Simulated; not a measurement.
# Pt2S8Cs4Nb2, r2SCAN: a self-consistent calculation at fixed positions

Program: an electronic-structure code (development build), plane waves with its own PAW datasets. The cell is a slab in vacuum. It was generated, and needn't be a real material.

## Input

Lengths are in Å, energies in eV and positions fractional. Keys for the starting density, mixing and convergence are left out.

```yaml
crystal:
  lattice:
    - [5.796199, 0.0, 0.0]
    - [-0.068002, 13.858694, 0.0]
    - [0.0, 0.0, 15.047783]
  atoms:
    - { symbol: Pt, position: [0.472561, 0.550199, 0.323858] }
    - { symbol: Pt, position: [0.71285, 0.057498, 0.323068] }
    - { symbol: S, position: [0.004827, 0.020802, 0.204048] }
    - { symbol: S, position: [0.428358, 0.92333, 0.354337] }
    - { symbol: S, position: [0.504047, 0.330135, 0.044944] }
    - { symbol: S, position: [0.433968, 0.178598, 0.286101] }
    - { symbol: S, position: [0.678666, 0.832801, 0.044288] }
    - { symbol: S, position: [0.757646, 0.679777, 0.287746] }
    - { symbol: S, position: [0.190204, 0.516492, 0.198549] }
    - { symbol: S, position: [0.757279, 0.423985, 0.3552] }
    - { symbol: Cs, position: [0.47148, 0.06736, 0.064811] }
    - { symbol: Cs, position: [0.968703, 0.286359, 0.175285] }
    - { symbol: Cs, position: [0.211998, 0.781338, 0.184059] }
    - { symbol: Cs, position: [0.72007, 0.565638, 0.064522] }
    - { symbol: Nb, position: [0.960718, 0.552608, 0.32388] }
    - { symbol: Nb, position: [0.214686, 0.051901, 0.323098] }
kpoints:
  mp_grid: { grid: [3, 2, 1], shift: [0.5, 0.5, 0.0] }
magnetization:
  spin_polarized: false
scf:
  occupations: { method: fermi_dirac }
  lower_state_search: "off"
hamiltonian:
  pseudopotentials: { kind: paw }
  xc: r2scan
basis:
  ecutwfc: 500
```

## Result

- Free energy: -64198.6630 eV per cell, -4012.4164 eV per atom (its zero depends on the PAW datasets)
- Energy extrapolated to zero smearing: -64198.3752 eV per cell
- Valence electrons: 146
- k-points at the start of the run: 3
- Spin: not polarised

Electrons near each atom are the smooth valence density's integral over a sphere (radii in Å: Pt 1.40, S 1.32, Cs 1.40, Nb 1.40). The spheres may overlap, only waves up to 11 Å⁻¹ are summed, and the values aren't ionic charges.

| Atom | Electrons |
|---|---|
| Pt 1 | 16.89 |
| Pt 2 | 16.91 |
| S 3 | 5.45 |
| S 4 | 5.39 |
| S 5 | 5.03 |
| S 6 | 5.46 |
| S 7 | 5.02 |
| S 8 | 5.46 |
| S 9 | 5.32 |
| S 10 | 5.46 |
| Cs 11 | 6.68 |
| Cs 12 | 6.69 |
| Cs 13 | 6.69 |
| Cs 14 | 6.68 |
| Nb 15 | 11.61 |
| Nb 16 | 11.66 |

Long-wave Fourier components of the smooth valence density, as its integral over the cell times exp(-iG·r), in electrons:

| h k l | d, Å | Re | Im |
|---|---|---|---|
| 0 0 1 | 15.048 | 1.05 | -111 |
| 0 1 0 | 13.859 | -0.45 | -0.90 |
| 0 1 1 | 10.194 | -0.67 | -0.04 |
| 0 1 -1 | 10.194 | 0.53 | -0.54 |
| 0 0 2 | 7.524 | -44.7 | 25.8 |
| 0 2 0 | 6.929 | 43.2 | -30.7 |
| 0 1 2 | 6.612 | -0.51 | 0.13 |
| 0 1 -2 | 6.612 | -0.05 | -0.25 |
| 0 2 1 | 6.294 | -49.6 | -23.6 |
| 0 2 -1 | 6.294 | 9.35 | 49.0 |
| 1 0 0 | 5.796 | -15.4 | 10.7 |
| 1 0 1 | 5.409 | 1.80 | 5.96 |
| 1 0 -1 | 5.409 | -5.33 | -3.79 |
| 1 -1 0 | 5.357 | -3.35 | -6.30 |

This state isn't known to be the ground state.
